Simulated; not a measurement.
# SnS4Cu2Hg, PBE: a self-consistent calculation at fixed positions

Program: an electronic-structure code (development build), plane waves with its own PAW datasets. The cell is a known structure type with other elements put in, then strained and with its atoms displaced. It was generated, and needn't be a real material.

## Input

Lengths are in Å, energies in eV and positions fractional. Keys for the starting density, mixing and convergence are left out.

```yaml
crystal:
  lattice:
    - [-0.002755, 5.662028, 0.00163]
    - [5.663775, -0.002755, -0.005181]
    - [2.835585, 2.828041, -5.545715]
  atoms:
    - { symbol: Sn, position: [0.49894, 0.498006, 0.019333] }
    - { symbol: S, position: [0.398396, 0.377448, 0.732427] }
    - { symbol: S, position: [0.609304, 0.131336, 0.281532] }
    - { symbol: S, position: [0.88193, 0.86917, 0.735315] }
    - { symbol: S, position: [0.130071, 0.574328, 0.288554] }
    - { symbol: Cu, position: [0.75042, 0.231945, 0.508474] }
    - { symbol: Cu, position: [0.262865, 0.738603, 0.499296] }
    - { symbol: Hg, position: [0.983866, 0.978898, 0.024486] }
kpoints:
  mp_grid: { grid: [4, 4, 3], shift: [0.5, 0.5, 0.5] }
magnetization:
  spin_polarized: false
scf:
  occupations: { method: fermi_dirac }
  lower_state_search: "off"
hamiltonian:
  pseudopotentials: { kind: paw }
  xc: pbe
basis:
  ecutwfc: 420
```

## Result

- Free energy: -36698.3920 eV per cell, -4587.2990 eV per atom (its zero depends on the PAW datasets)
- Energy extrapolated to zero smearing: -36698.3872 eV per cell
- Valence electrons: 96
- k-points at the start of the run: 24
- Spin: not polarised

Electrons near each atom are the smooth valence density's integral over a sphere (radii in Å: Sn 1.40, S 1.32, Cu 1.40, Hg 1.40). The spheres may overlap, only waves up to 11 Å⁻¹ are summed, and the values aren't ionic charges.

| Atom | Electrons |
|---|---|
| Sn 1 | 12.34 |
| S 2 | 5.31 |
| S 3 | 5.43 |
| S 4 | 5.37 |
| S 5 | 5.43 |
| Cu 6 | 18.63 |
| Cu 7 | 18.46 |
| Hg 8 | 18.53 |

Long-wave Fourier components of the smooth valence density, as its integral over the cell times exp(-iG·r), in electrons:

| h k l | d, Å | Re | Im |
|---|---|---|---|
| 0 0 1 | 5.544 | -9.45 | -2.94 |
| 0 1 1 | 5.048 | 4.90 | 1.80 |
| 1 0 0 | 5.044 | 3.44 | 1.58 |
| 1 0 1 | 5.041 | 5.26 | 0.74 |
| 0 1 0 | 5.040 | 4.99 | 1.00 |
| 1 -1 0 | 4.006 | -6.94 | 3.78 |
| 1 1 1 | 4.002 | -7.56 | -1.14 |
| 1 -1 -1 | 3.250 | 51.1 | -12.3 |
| 1 1 2 | 3.246 | 50.9 | -14.4 |
| 1 -1 1 | 3.244 | 53.1 | 3.05 |
| 1 1 0 | 3.244 | 51.0 | 16.5 |
| 0 1 2 | 3.098 | 4.21 | -0.05 |
| 1 0 -1 | 3.096 | 6.75 | 2.22 |
| 1 0 2 | 3.094 | 5.74 | -0.63 |

This state isn't known to be the ground state.
